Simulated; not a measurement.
# Hg2Cu4F4S2, r2SCAN with spin-orbit coupling: a self-consistent calculation at fixed positions

Program: an electronic-structure code (development build), plane waves with its own PAW datasets. The cell is a known structure type with other elements put in, at an estimated volume. It was generated, and needn't be a real material.

## Input

Lengths are in Å, energies in eV and positions fractional. Keys for the starting density, mixing and convergence are left out.

```yaml
crystal:
  lattice:
    - [0.0, 6.027765, 0.0]
    - [5.585576, -3.013883, 0.0]
    - [0.0, 0.0, -5.73174]
  atoms:
    - { symbol: Hg, position: [0.016, 0.0, 0.082] }
    - { symbol: Hg, position: [0.984, 0.0, 0.582] }
    - { symbol: Cu, position: [0.4968, 0.6722, 0.2339] }
    - { symbol: Cu, position: [0.5032, 0.3278, 0.7339] }
    - { symbol: Cu, position: [0.8246, 0.3278, 0.2339] }
    - { symbol: Cu, position: [0.1754, 0.6722, 0.7339] }
    - { symbol: F, position: [0.4365, 0.3048, 0.323] }
    - { symbol: F, position: [0.5635, 0.6952, 0.823] }
    - { symbol: F, position: [0.1317, 0.6952, 0.323] }
    - { symbol: F, position: [0.8683, 0.3048, 0.823] }
    - { symbol: S, position: [0.774, 0.0, 0.33] }
    - { symbol: S, position: [0.226, 0.0, 0.83] }
kpoints:
  mp_grid: { grid: [4, 3, 3], shift: [0.0, 0.5, 0.5] }
magnetization:
  noncollinear: true
  spin_orbit: true
scf:
  occupations: { method: methfessel_paxton, width: 0.0668 }
hamiltonian:
  pseudopotentials: { kind: paw_fr }
  xc: r2scan
basis:
  ecutwfc: 500
```

## Result

- Free energy: -59164.3043 eV per cell, -4930.3587 eV per atom (its zero depends on the PAW datasets)
- Energy extrapolated to zero smearing: -59164.3043 eV per cell
- Valence electrons: 156
- k-points at the start of the run: 14
- Spin: spinor wavefunctions, with every site's spin moment under 0.01 μB

Electrons near each atom are the smooth valence density's integral over a sphere (radii in Å: Hg 1.40, Cu 1.40, F 0.96, S 1.32). The spheres may overlap, only waves up to 11 Å⁻¹ are summed, and the values aren't ionic charges.

| Atom | Electrons |
|---|---|
| Hg 1 | 19.55 |
| Hg 2 | 19.55 |
| Cu 3 | 18.46 |
| Cu 4 | 18.46 |
| Cu 5 | 18.46 |
| Cu 6 | 18.46 |
| F 7 | 6.66 |
| F 8 | 6.66 |
| F 9 | 6.66 |
| F 10 | 6.66 |
| S 11 | 7.13 |
| S 12 | 7.13 |

Long-wave Fourier components of the smooth valence density, as its integral over the cell times exp(-iG·r), in electrons:

| h k l | d, Å | Re | Im |
|---|---|---|---|
| 0 1 0 | 5.586 | 2.36 | 0.00 |
| 1 0 0 | 5.305 | 12.8 | 0.00 |
| 1 -1 0 | 5.305 | 12.8 | 0.00 |
| 1 0 1 | 3.893 | 20.4 | 2.81 |
| 1 0 -1 | 3.893 | -20.4 | 2.81 |
| 1 -1 1 | 3.893 | 20.4 | 2.81 |
| 1 -1 -1 | 3.893 | -20.4 | 2.81 |
| 1 1 0 | 3.168 | 63.0 | 0.00 |
| 1 -2 0 | 3.168 | 63.0 | 0.00 |
| 2 -1 0 | 3.014 | -26.4 | 0.00 |
| 0 0 2 | 2.866 | -59.5 | -10.5 |
| 0 2 0 | 2.793 | -20.4 | 0.00 |
| 1 1 1 | 2.773 | -26.8 | -17.7 |
| 1 1 -1 | 2.773 | 26.8 | -17.7 |

This state isn't known to be the ground state.
